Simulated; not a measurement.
# KF3Pb, RPBE: a self-consistent calculation at fixed positions

Program: an electronic-structure code (development build), plane waves with its own PAW datasets. The cell is disordered. It was generated, and needn't be a real material.

## Input

Lengths are in Å, energies in eV and positions fractional. Keys for the starting density, mixing and convergence are left out.

```yaml
crystal:
  lattice:
    - [5.285232, -0.689211, 0.035238]
    - [0.074945, 4.399992, -0.486183]
    - [0.131583, -0.565286, 4.801414]
  atoms:
    - { symbol: K, position: [0.540436, 0.338167, 0.514474] }
    - { symbol: F, position: [0.0783, 0.332408, 0.214361] }
    - { symbol: F, position: [0.342524, 0.731869, 0.17674] }
    - { symbol: F, position: [0.840508, 0.524573, 0.043102] }
    - { symbol: Pb, position: [0.002074, 0.941518, 0.756736] }
kpoints:
  mp_grid: { grid: [4, 4, 4], shift: [0.5, 0.5, 0.0] }
magnetization:
  spin_polarized: false
scf:
  occupations: { method: methfessel_paxton, width: 0.0252 }
  lower_state_search: "off"
hamiltonian:
  pseudopotentials: { kind: paw }
  xc: rpbe
basis:
  ecutwfc: 420
```

## Result

- Free energy: -15894.0480 eV per cell, -3178.8096 eV per atom (its zero depends on the PAW datasets)
- Energy extrapolated to zero smearing: -15894.0480 eV per cell
- Valence electrons: 44
- k-points at the start of the run: 32
- Spin: not polarised

Electrons near each atom are the smooth valence density's integral over a sphere (radii in Å: K 1.40, F 0.96, Pb 1.40). The spheres may overlap, only waves up to 11 Å⁻¹ are summed, and the values aren't ionic charges.

| Atom | Electrons |
|---|---|
| K 1 | 7.81 |
| F 2 | 6.62 |
| F 3 | 6.61 |
| F 4 | 6.62 |
| Pb 5 | 11.66 |

Long-wave Fourier components of the smooth valence density, as its integral over the cell times exp(-iG·r), in electrons:

| h k l | d, Å | Re | Im |
|---|---|---|---|
| 1 0 0 | 5.295 | 9.68 | -1.51 |
| 0 0 1 | 4.711 | 4.36 | -3.25 |
| 0 1 0 | 4.291 | -4.43 | -0.15 |
| 0 1 -1 | 3.592 | -1.23 | -5.26 |
| 1 0 1 | 3.563 | 2.58 | 5.70 |
| 1 -1 0 | 3.518 | 2.59 | -4.37 |
| 1 0 -1 | 3.478 | 14.5 | -4.41 |
| 1 1 0 | 3.175 | 7.79 | -3.61 |
| 1 -1 1 | 3.130 | 5.37 | 14.7 |
| 0 1 1 | 2.872 | -4.93 | 17.2 |
| 1 1 -1 | 2.836 | 3.29 | -16.8 |
| 2 0 0 | 2.647 | 9.10 | 2.74 |
| 1 -1 -1 | 2.585 | -14.1 | -7.93 |
| 1 1 1 | 2.468 | -12.7 | -0.94 |

This state isn't known to be the ground state.
